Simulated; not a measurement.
# O4Ta4N4, a composed functional: a self-consistent calculation at fixed positions

Program: an electronic-structure code (development build), plane waves with its own PAW datasets. The cell is strained, with displaced atoms. It was generated, and needn't be a real material.

## Input

Lengths are in Å, energies in eV and positions fractional. Keys for the starting density, mixing and convergence are left out.

```yaml
crystal:
  lattice:
    - [5.100762, 0.034288, -0.013201]
    - [0.0347, 5.095934, 0.022413]
    - [-0.918291, 0.01666, 5.259954]
  atoms:
    - { symbol: O, position: [0.061431, 0.329291, 0.351454] }
    - { symbol: O, position: [0.931981, 0.826708, 0.15872] }
    - { symbol: O, position: [0.924581, 0.680281, 0.659877] }
    - { symbol: O, position: [0.070901, 0.167671, 0.834629] }
    - { symbol: Ta, position: [0.284467, 0.063369, 0.211666] }
    - { symbol: Ta, position: [0.718719, 0.562603, 0.290535] }
    - { symbol: Ta, position: [0.71132, 0.959194, 0.787208] }
    - { symbol: Ta, position: [0.298407, 0.460206, 0.703077] }
    - { symbol: "N", position: [0.448154, 0.751693, 0.45408] }
    - { symbol: "N", position: [0.553709, 0.239173, 0.028799] }
    - { symbol: "N", position: [0.563766, 0.26584, 0.533314] }
    - { symbol: "N", position: [0.450874, 0.770874, 0.002418] }
kpoints:
  mp_grid: { grid: [4, 4, 4], shift: [0.5, 0.5, 0.5] }
magnetization:
  spin_polarized: false
scf:
  occupations: { method: fermi_dirac }
  lower_state_search: "off"
hamiltonian:
  pseudopotentials: { kind: paw }
  xc: { exchange: { b88: 0.15, rpw86: 0.85 }, correlation: lda }
basis:
  ecutwfc: 420
```

## Result

- Free energy: -44248.6537 eV per cell, -3687.3878 eV per atom (its zero depends on the PAW datasets)
- Energy extrapolated to zero smearing: -44248.6537 eV per cell
- Valence electrons: 96
- k-points at the start of the run: 32
- Spin: not polarised

Electrons near each atom are the smooth valence density's integral over a sphere (radii in Å: O 0.95, Ta 1.40, N 1.02). The spheres may overlap, only waves up to 11 Å⁻¹ are summed, and the values aren't ionic charges.

| Atom | Electrons |
|---|---|
| O 1 | 5.86 |
| O 2 | 5.84 |
| O 3 | 5.83 |
| O 4 | 5.80 |
| Ta 5 | 11.47 |
| Ta 6 | 11.58 |
| Ta 7 | 11.40 |
| Ta 8 | 11.26 |
| N 9 | 5.14 |
| N 10 | 5.09 |
| N 11 | 5.13 |
| N 12 | 5.09 |

Long-wave Fourier components of the smooth valence density, as its integral over the cell times exp(-iG·r), in electrons:

| h k l | d, Å | Re | Im |
|---|---|---|---|
| 0 0 1 | 5.257 | -0.93 | -0.98 |
| 0 1 0 | 5.095 | 0.78 | 0.26 |
| 1 0 0 | 5.022 | -6.22 | 0.99 |
| 1 0 -1 | 3.997 | 0.11 | -0.31 |
| 0 1 1 | 3.675 | 15.1 | 0.32 |
| 0 1 -1 | 3.643 | 12.3 | -0.23 |
| 1 1 0 | 3.604 | -11.3 | 0.12 |
| 1 -1 0 | 3.550 | 11.5 | -0.08 |
| 1 0 1 | 3.351 | -0.96 | 0.09 |
| 1 1 -1 | 3.153 | 23.7 | -1.78 |
| 1 -1 -1 | 3.137 | 21.4 | -0.46 |
| 1 1 1 | 2.820 | -17.6 | 2.00 |
| 1 -1 1 | 2.780 | -15.4 | -0.67 |
| 0 0 2 | 2.629 | -14.1 | -1.17 |

This state isn't known to be the ground state.
